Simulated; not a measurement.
# Sb4As2Se4, PBE with spin-orbit coupling: a self-consistent calculation at fixed positions

Program: an electronic-structure code (development build), plane waves with its own PAW datasets. The cell is a known structure type with other elements put in, at an estimated volume. It was generated, and needn't be a real material.

## Input

Lengths are in Å, energies in eV and positions fractional. Keys for the starting density, mixing and convergence are left out.

```yaml
crystal:
  lattice:
    - [0.0, 4.06043, 0.0]
    - [5.512708, -2.030215, 0.0]
    - [-0.048368, 2.030215, -11.586062]
  atoms:
    - { symbol: Sb, position: [0.9548, 0.7341, 0.8245] }
    - { symbol: Sb, position: [0.0452, 0.2659, 0.1755] }
    - { symbol: Sb, position: [0.8119, 0.2259, 0.6021] }
    - { symbol: Sb, position: [0.1881, 0.7741, 0.3979] }
    - { symbol: As, position: [0.3942, 0.7728, 0.9844] }
    - { symbol: As, position: [0.6058, 0.2272, 0.0156] }
    - { symbol: Se, position: [0.2114, 0.1852, 0.7624] }
    - { symbol: Se, position: [0.7886, 0.8148, 0.2376] }
    - { symbol: Se, position: [0.5937, 0.779, 0.5916] }
    - { symbol: Se, position: [0.4063, 0.221, 0.4084] }
kpoints:
  mp_grid: { grid: [5, 3, 2], shift: [0.5, 0.5, 0.5] }
magnetization:
  noncollinear: true
  spin_orbit: true
scf:
  occupations: { method: gaussian, width: 0.1625 }
hamiltonian:
  pseudopotentials: { kind: paw_fr }
  xc: pbe
basis:
  ecutwfc: 420
```

## Result

- Free energy: -57538.1741 eV per cell, -5753.8174 eV per atom (its zero depends on the PAW datasets)
- Energy extrapolated to zero smearing: -57538.1738 eV per cell
- Valence electrons: 154
- k-points at the start of the run: 15
- Spin: spinor wavefunctions, with every site's spin moment under 0.01 μB

Electrons near each atom are the smooth valence density's integral over a sphere (radii in Å: Sb 1.40, As 1.40, Se 1.40). The spheres may overlap, only waves up to 11 Å⁻¹ are summed, and the values aren't ionic charges.

| Atom | Electrons |
|---|---|
| Sb 1 | 13.02 |
| Sb 2 | 13.02 |
| Sb 3 | 13.01 |
| Sb 4 | 13.01 |
| As 5 | 13.90 |
| As 6 | 13.90 |
| Se 7 | 15.01 |
| Se 8 | 15.01 |
| Se 9 | 15.04 |
| Se 10 | 15.04 |

Long-wave Fourier components of the smooth valence density, as its integral over the cell times exp(-iG·r), in electrons:

| h k l | d, Å | Re | Im |
|---|---|---|---|
| 0 0 1 | 11.586 | -4.74 | 0.00 |
| 0 0 2 | 5.793 | 1.66 | 0.00 |
| 0 1 0 | 5.513 | 21.2 | 0.00 |
| 0 1 -1 | 4.986 | -4.44 | 0.00 |
| 0 1 1 | 4.970 | -2.94 | 0.00 |
| 0 1 -2 | 4.002 | 13.1 | 0.00 |
| 0 1 2 | 3.985 | -18.0 | 0.00 |
| 0 0 3 | 3.862 | 6.64 | 0.00 |
| 1 0 0 | 3.761 | -4.69 | 0.00 |
| 1 -1 1 | 3.761 | -4.69 | 0.00 |
| 1 0 1 | 3.759 | 3.58 | 0.00 |
| 1 -1 0 | 3.759 | 3.58 | 0.00 |
| 1 0 -1 | 3.419 | 1.01 | 0.00 |
| 1 -1 2 | 3.419 | 1.01 | 0.00 |

This state isn't known to be the ground state.
